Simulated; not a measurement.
# O6Hf2Ce2, PBE: a self-consistent calculation at fixed positions

Program: an electronic-structure code (development build), plane waves with its own PAW datasets. The cell is disordered. It was generated, and needn't be a real material.

## Input

Lengths are in Å, energies in eV and positions fractional. Keys for the starting density, mixing and convergence are left out.

```yaml
crystal:
  lattice:
    - [4.356666, -0.950321, 0.961049]
    - [0.568207, 6.471914, 0.192919]
    - [0.700347, 0.62525, 5.809973]
  atoms:
    - { symbol: O, position: [0.383558, 0.501232, 0.605166] }
    - { symbol: O, position: [0.425662, 0.544704, 0.300222] }
    - { symbol: O, position: [0.606611, 0.361207, 0.421954] }
    - { symbol: O, position: [0.236364, 0.717553, 0.515588] }
    - { symbol: O, position: [0.854415, 0.324215, 0.583707] }
    - { symbol: O, position: [0.991251, 0.528288, 0.338297] }
    - { symbol: Hf, position: [0.829254, 0.862862, 0.281336] }
    - { symbol: Hf, position: [0.190595, 0.068281, 0.578448] }
    - { symbol: Ce, position: [0.929275, 0.342692, 0.9932] }
    - { symbol: Ce, position: [0.535462, 0.751308, 0.867535] }
kpoints:
  mp_grid: { grid: [4, 3, 3], shift: [0.0, 0.0, 0.0] }
magnetization:
  spin_polarized: false
scf:
  occupations: { method: tetrahedron }
  lower_state_search: "off"
hamiltonian:
  pseudopotentials: { kind: paw }
  xc: pbe
basis:
  ecutwfc: 420
```

## Result

- Free energy: -47980.6855 eV per cell, -4798.0686 eV per atom (its zero depends on the PAW datasets)
- Valence electrons: 112
- k-points at the start of the run: 19
- Spin: not polarised

Electrons near each atom are the smooth valence density's integral over a sphere (radii in Å: O 0.95, Hf 1.40, Ce 1.40). The spheres may overlap, only waves up to 11 Å⁻¹ are summed, and the values aren't ionic charges.

| Atom | Electrons |
|---|---|
| O 1 | 5.55 |
| O 2 | 5.51 |
| O 3 | 5.56 |
| O 4 | 5.49 |
| O 5 | 5.51 |
| O 6 | 5.49 |
| Hf 7 | 23.78 |
| Hf 8 | 23.80 |
| Ce 9 | 9.33 |
| Ce 10 | 9.39 |

Long-wave Fourier components of the smooth valence density, as its integral over the cell times exp(-iG·r), in electrons:

| h k l | d, Å | Re | Im |
|---|---|---|---|
| 0 1 0 | 6.336 | 7.74 | 8.37 |
| 0 0 1 | 5.512 | -33.5 | -10.4 |
| 0 1 1 | 4.618 | 7.28 | 6.59 |
| 1 0 0 | 4.288 | 13.5 | 0.30 |
| 1 0 1 | 4.082 | 20.6 | 9.59 |
| 1 -1 0 | 3.872 | 22.4 | 2.21 |
| 0 1 -1 | 3.814 | -24.4 | 3.04 |
| 1 -1 1 | 3.465 | -9.10 | 6.20 |
| 1 1 1 | 3.398 | 20.6 | 8.60 |
| 1 1 0 | 3.299 | 4.91 | -8.92 |
| 0 2 0 | 3.168 | 7.16 | 10.9 |
| 0 2 1 | 3.006 | 5.52 | 7.67 |
| 1 0 -1 | 2.954 | -25.9 | 22.5 |
| 1 -1 -1 | 2.936 | -14.1 | 24.9 |

This state isn't known to be the ground state.
